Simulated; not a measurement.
# Cd4Tl3IrSb4, a composed functional: a self-consistent calculation at fixed positions

Program: an electronic-structure code (development build), plane waves with its own PAW datasets. The cell is a crystal's, with a point defect. It was generated, and needn't be a real material.

## Input

Lengths are in Å, energies in eV and positions fractional. Keys for the starting density, mixing and convergence are left out.

```yaml
crystal:
  lattice:
    - [7.923966, -0.053318, -0.022747]
    - [-0.031852, 4.757496, 0.009898]
    - [-0.023685, 0.017252, 8.300701]
  atoms:
    - { symbol: Cd, position: [0.825038, 0.759777, 0.392955] }
    - { symbol: Cd, position: [0.65462, 0.251812, 0.925607] }
    - { symbol: Cd, position: [0.343519, 0.74951, 0.101474] }
    - { symbol: Cd, position: [0.125425, 0.258165, 0.582142] }
    - { symbol: Tl, position: [0.506967, 0.749594, 0.673977] }
    - { symbol: Ir, position: [0.017617, 0.254941, 0.147404] }
    - { symbol: Tl, position: [0.976326, 0.725944, 0.821525] }
    - { symbol: Tl, position: [0.533381, 0.255079, 0.344323] }
    - { symbol: Sb, position: [0.679591, 0.76713, 0.085828] }
    - { symbol: Sb, position: [0.790805, 0.270589, 0.59071] }
    - { symbol: Sb, position: [0.192359, 0.7243, 0.416019] }
    - { symbol: Sb, position: [0.315588, 0.254372, 0.891328] }
kpoints:
  mp_grid: { grid: [3, 4, 2], shift: [0.5, 0.5, 0.5] }
magnetization:
  spin_polarized: false
scf:
  occupations: { method: fermi_dirac }
  lower_state_search: "off"
hamiltonian:
  pseudopotentials: { kind: paw }
  xc: { exchange: rpw86, correlation: pbe }
basis:
  ecutwfc: 420
```

## Result

- Free energy: -105933.4455 eV per cell, -8827.7871 eV per atom (its zero depends on the PAW datasets)
- Energy extrapolated to zero smearing: -105933.3118 eV per cell
- Valence electrons: 196
- k-points at the start of the run: 12
- Spin: not polarised

Electrons near each atom are the smooth valence density's integral over a sphere (radii in Å: Cd 1.40, Tl 1.40, Ir 1.40, Sb 1.40). The spheres may overlap, only waves up to 11 Å⁻¹ are summed, and the values aren't ionic charges.

| Atom | Electrons |
|---|---|
| Cd 1 | 18.78 |
| Cd 2 | 18.89 |
| Cd 3 | 18.79 |
| Cd 4 | 18.88 |
| Tl 5 | 11.26 |
| Ir 6 | 15.44 |
| Tl 7 | 11.23 |
| Tl 8 | 11.28 |
| Sb 9 | 13.22 |
| Sb 10 | 13.24 |
| Sb 11 | 13.12 |
| Sb 12 | 13.11 |

Long-wave Fourier components of the smooth valence density, as its integral over the cell times exp(-iG·r), in electrons:

| h k l | d, Å | Re | Im |
|---|---|---|---|
| 0 0 1 | 8.300 | 2.48 | -4.39 |
| 1 0 0 | 7.923 | 1.87 | 6.44 |
| 1 0 -1 | 5.748 | -25.0 | 0.15 |
| 1 0 1 | 5.715 | -25.0 | -2.58 |
| 0 1 0 | 4.757 | -4.79 | -4.06 |
| 0 0 2 | 4.150 | 25.6 | -4.09 |
| 0 1 1 | 4.135 | 27.3 | -4.62 |
| 0 1 -1 | 4.120 | -22.1 | 0.23 |
| 1 -1 0 | 4.103 | -3.29 | 9.74 |
| 1 1 0 | 4.055 | -2.30 | -4.25 |
| 2 0 0 | 3.962 | -15.3 | -9.88 |
| 1 -1 -1 | 3.688 | -13.1 | 0.39 |
| 1 0 -2 | 3.685 | 12.0 | 8.20 |
| 1 -1 1 | 3.669 | -1.55 | 0.60 |

This state isn't known to be the ground state.
